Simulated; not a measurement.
# ScNi, a composed functional: a self-consistent calculation at fixed positions

Program: an electronic-structure code (development build), plane waves with its own PAW datasets. The cell is a known structure type with other elements put in, then strained and with its atoms displaced. It was generated, and needn't be a real material.

## Input

Lengths are in Å, energies in eV and positions fractional. Keys for the starting density, mixing and convergence are left out.

```yaml
crystal:
  lattice:
    - [3.324243, -0.020662, -0.074346]
    - [-0.020662, 3.29008, 0.037404]
    - [-0.067622, 0.034021, 3.021798]
  atoms:
    - { symbol: Sc, position: [0.42033, 0.570151, 0.473537] }
    - { symbol: Ni, position: [0.952789, 0.968699, 0.00288] }
kpoints:
  mp_grid: { grid: [4, 4, 4], shift: [0, 0, 0] }
magnetization:
  spin_polarized: false
scf:
  occupations: { method: fermi_dirac }
hamiltonian:
  pseudopotentials: { kind: paw }
  xc:
    exchange: pbe
    correlation: pbe
    exx: { coeff: 0.491, omega: 0.222 }
basis:
  ecutwfc: 420
```

## Result

The hybrid ran on the mesh above. Its free energy and density were then corrected to a 5×6×6 mesh, by adding the change that a PBE run showed between the two meshes.

- Free energy: -7972.7912 eV per cell, -3986.3956 eV per atom (its zero depends on the PAW datasets)
- Valence electrons: 29
- k-points at the start of the run: 36
- Spin: not polarised

Electrons near each atom are the smooth valence density's integral over a sphere (radii in Å: Sc 1.40, Ni 1.38). The spheres may overlap, only waves up to 11 Å⁻¹ are summed, and the values aren't ionic charges.

| Atom | Electrons |
|---|---|
| Sc 1 | 9.51 |
| Ni 2 | 17.76 |

Long-wave Fourier components of the smooth valence density, as the integral over the cell of the density times exp(-iG·r), in electrons:

| h k l | d, Å | Re | Im |
|---|---|---|---|
| 1 0 0 | 3.322 | 7.89 | 0.97 |
| 0 1 0 | 3.289 | 8.02 | 5.72 |
| 0 0 1 | 3.019 | 7.70 | -1.29 |
| 1 -1 0 | 2.351 | 14.7 | 5.10 |
| 1 1 0 | 2.324 | 15.2 | 5.88 |
| 1 0 -1 | 2.285 | 15.6 | 5.17 |
| 0 1 1 | 2.249 | 15.9 | 0.81 |
| 0 1 -1 | 2.200 | 14.8 | -0.13 |
| 1 0 1 | 2.186 | 14.4 | 5.88 |
| 1 -1 -1 | 1.899 | 7.26 | -1.47 |
| 1 1 -1 | 1.855 | 4.94 | 5.20 |
| 1 1 1 | 1.828 | 5.16 | 3.63 |
| 1 -1 1 | 1.814 | 8.00 | -2.35 |
| 2 0 0 | 1.661 | 8.95 | 7.44 |

This state isn't known to be the ground state. Spin polarisation was switched off, and a magnetic state may lie much lower.
